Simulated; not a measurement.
# Cu2As2O7, PBE +U: a self-consistent calculation at fixed positions

Program: an electronic-structure code (development build), plane waves with its own PAW datasets. The cell is strained, with displaced atoms. It was generated, and needn't be a real material.

## Input

Lengths are in Å, energies in eV and positions fractional. Keys for the starting density, mixing and convergence are left out.

```yaml
crystal:
  lattice:
    - [3.53087, 4.111107, 0.004495]
    - [3.547915, -4.125725, -0.003179]
    - [1.675347, -0.007695, -4.547443]
  atoms:
    - { symbol: Cu, position: [0.321068, 0.690677, 0.50082] }
    - { symbol: Cu, position: [0.68095, 0.317301, 0.497723] }
    - { symbol: As, position: [0.202987, 0.202917, 0.099002] }
    - { symbol: As, position: [0.791419, 0.79087, 0.900994] }
    - { symbol: O, position: [0.001115, 0.005565, 0.006328] }
    - { symbol: O, position: [0.396676, 0.401999, 0.760935] }
    - { symbol: O, position: [0.609942, 0.60276, 0.235374] }
    - { symbol: O, position: [0.387197, 0.05816, 0.30134] }
    - { symbol: O, position: [0.941701, 0.608624, 0.696988] }
    - { symbol: O, position: [0.609108, 0.933584, 0.709272] }
    - { symbol: O, position: [0.057316, 0.388979, 0.305899] }
kpoints:
  mp_grid: { grid: [4, 4, 4], shift: [0.0, 0.0, 0.0] }
magnetization:
  spin_polarized: true
scf:
  occupations: { method: fermi_dirac, width: 0.1016 }
hamiltonian:
  pseudopotentials: { kind: paw }
  xc: pbe
  hubbard:
    projectors: all-electron-ortho-atomic
    sites: [{ species: Cu, l: d, u: 2.12, j: 0.85 }]
basis:
  ecutwfc: 420
```

## Result

- Free energy: -26926.1621 eV per cell, -2447.8329 eV per atom (its zero depends on the PAW datasets)
- Energy extrapolated to zero smearing: -26926.1574 eV per cell
- Valence electrons: 110
- k-points at the start of the run: 36
- Spin: collinear
- Total spin moment of the cell: about 0.0 μB

Electrons near each atom are the smooth valence density's integral over a sphere (radii in Å: Cu 1.40, As 1.40, O 0.95). The spheres may overlap, only waves up to 11 Å⁻¹ are summed, and the values aren't ionic charges. The spin moments are the program's own, from other spheres that don't overlap.

| Atom | Electrons | Spin moment, μB |
|---|---|---|
| Cu 1 | 18.84 | 0.61 |
| Cu 2 | 18.82 | -0.61 |
| As 3 | 16.63 | 0.00 |
| As 4 | 16.52 | 0.00 |
| O 5 | 5.98 | 0.00 |
| O 6 | 5.78 | 0.00 |
| O 7 | 5.82 | -0.01 |
| O 8 | 5.74 | 0.07 |
| O 9 | 5.71 | 0.07 |
| O 10 | 5.77 | -0.06 |
| O 11 | 5.70 | -0.08 |

Long-wave Fourier components of the smooth valence density, as its integral over the cell times exp(-iG·r), in electrons:

| h k l | d, Å | Re | Im |
|---|---|---|---|
| 0 1 0 | 5.179 | -8.10 | 0.59 |
| 1 0 0 | 5.163 | -8.92 | 0.27 |
| 0 0 1 | 4.548 | -14.1 | -0.23 |
| 1 -1 0 | 4.118 | 6.94 | -0.27 |
| 0 1 1 | 3.995 | 4.84 | -0.75 |
| 1 0 1 | 3.981 | 6.26 | -0.33 |
| 1 1 0 | 3.321 | 1.54 | -2.33 |
| 1 1 1 | 3.275 | -54.4 | -0.15 |
| 1 -1 -1 | 3.055 | 44.1 | 0.68 |
| 1 -1 1 | 3.050 | 42.4 | 0.57 |
| 0 1 -1 | 3.034 | 34.1 | 0.32 |
| 1 0 -1 | 3.034 | 33.5 | 0.83 |
| 0 2 0 | 2.590 | -20.4 | 0.30 |
| 2 0 0 | 2.581 | -19.0 | -0.40 |

This state isn't known to be the ground state.
